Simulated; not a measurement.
# F6FeSn, PBE: a self-consistent calculation at fixed positions

Program: an electronic-structure code (development build), plane waves with its own PAW datasets. The cell is a known structure type with other elements put in, then strained and with its atoms displaced. It was generated, and needn't be a real material.

## Input

Lengths are in Å, energies in eV and positions fractional. Keys for the starting density, mixing and convergence are left out.

```yaml
crystal:
  lattice:
    - [5.333806, -0.005344, -0.013982]
    - [-2.671531, 4.630259, 0.022452]
    - [-0.009376, -3.069143, 4.761792]
  atoms:
    - { symbol: F, position: [0.413603, 0.221615, 0.248252] }
    - { symbol: F, position: [0.017621, 0.437925, 0.249858] }
    - { symbol: F, position: [0.807276, 0.823395, 0.249985] }
    - { symbol: F, position: [0.578745, 0.767697, 0.752935] }
    - { symbol: F, position: [0.979973, 0.554926, 0.748652] }
    - { symbol: F, position: [0.190563, 0.174728, 0.752196] }
    - { symbol: Fe, position: [0.503465, 0.011033, 0.510023] }
    - { symbol: Sn, position: [0.001185, 0.003941, 0.00319] }
kpoints:
  mp_grid: { grid: [4, 5, 4], shift: [0.5, 0.0, 0.0] }
magnetization:
  spin_polarized: false
scf:
  occupations: { method: fermi_dirac }
  lower_state_search: "off"
hamiltonian:
  pseudopotentials: { kind: paw }
  xc: pbe
basis:
  ecutwfc: 420
```

## Result

- Free energy: -15351.5028 eV per cell, -1918.9379 eV per atom (its zero depends on the PAW datasets)
- Energy extrapolated to zero smearing: -15351.3378 eV per cell
- Valence electrons: 72
- k-points at the start of the run: 40
- Spin: not polarised

Electrons near each atom are the smooth valence density's integral over a sphere (radii in Å: F 0.96, Fe 1.40, Sn 1.40). The spheres may overlap, only waves up to 11 Å⁻¹ are summed, and the values aren't ionic charges.

| Atom | Electrons |
|---|---|
| F 1 | 6.67 |
| F 2 | 6.66 |
| F 3 | 6.65 |
| F 4 | 6.65 |
| F 5 | 6.64 |
| F 6 | 6.65 |
| Fe 7 | 14.51 |
| Sn 8 | 12.50 |

Long-wave Fourier components of the smooth valence density, as its integral over the cell times exp(-iG·r), in electrons:

| h k l | d, Å | Re | Im |
|---|---|---|---|
| 0 0 1 | 4.772 | -2.62 | 0.63 |
| 1 -1 0 | 4.411 | 3.07 | -0.31 |
| 0 1 -1 | 4.395 | 2.89 | 0.45 |
| 1 0 0 | 4.393 | 3.15 | 0.09 |
| 0 1 0 | 3.898 | 17.9 | -1.27 |
| 1 0 -1 | 3.882 | 17.9 | 0.66 |
| 1 -1 1 | 3.871 | 17.8 | -0.14 |
| 1 -1 -1 | 2.841 | 22.5 | 1.53 |
| 1 0 1 | 2.827 | 21.7 | -1.27 |
| 0 1 -2 | 2.822 | 22.2 | 0.72 |
| 1 -2 1 | 2.673 | 4.06 | 0.98 |
| 1 1 -1 | 2.668 | 4.71 | -0.97 |
| 2 -1 0 | 2.667 | 4.21 | 0.31 |
| 0 1 1 | 2.442 | -7.52 | 0.64 |

This state isn't known to be the ground state.
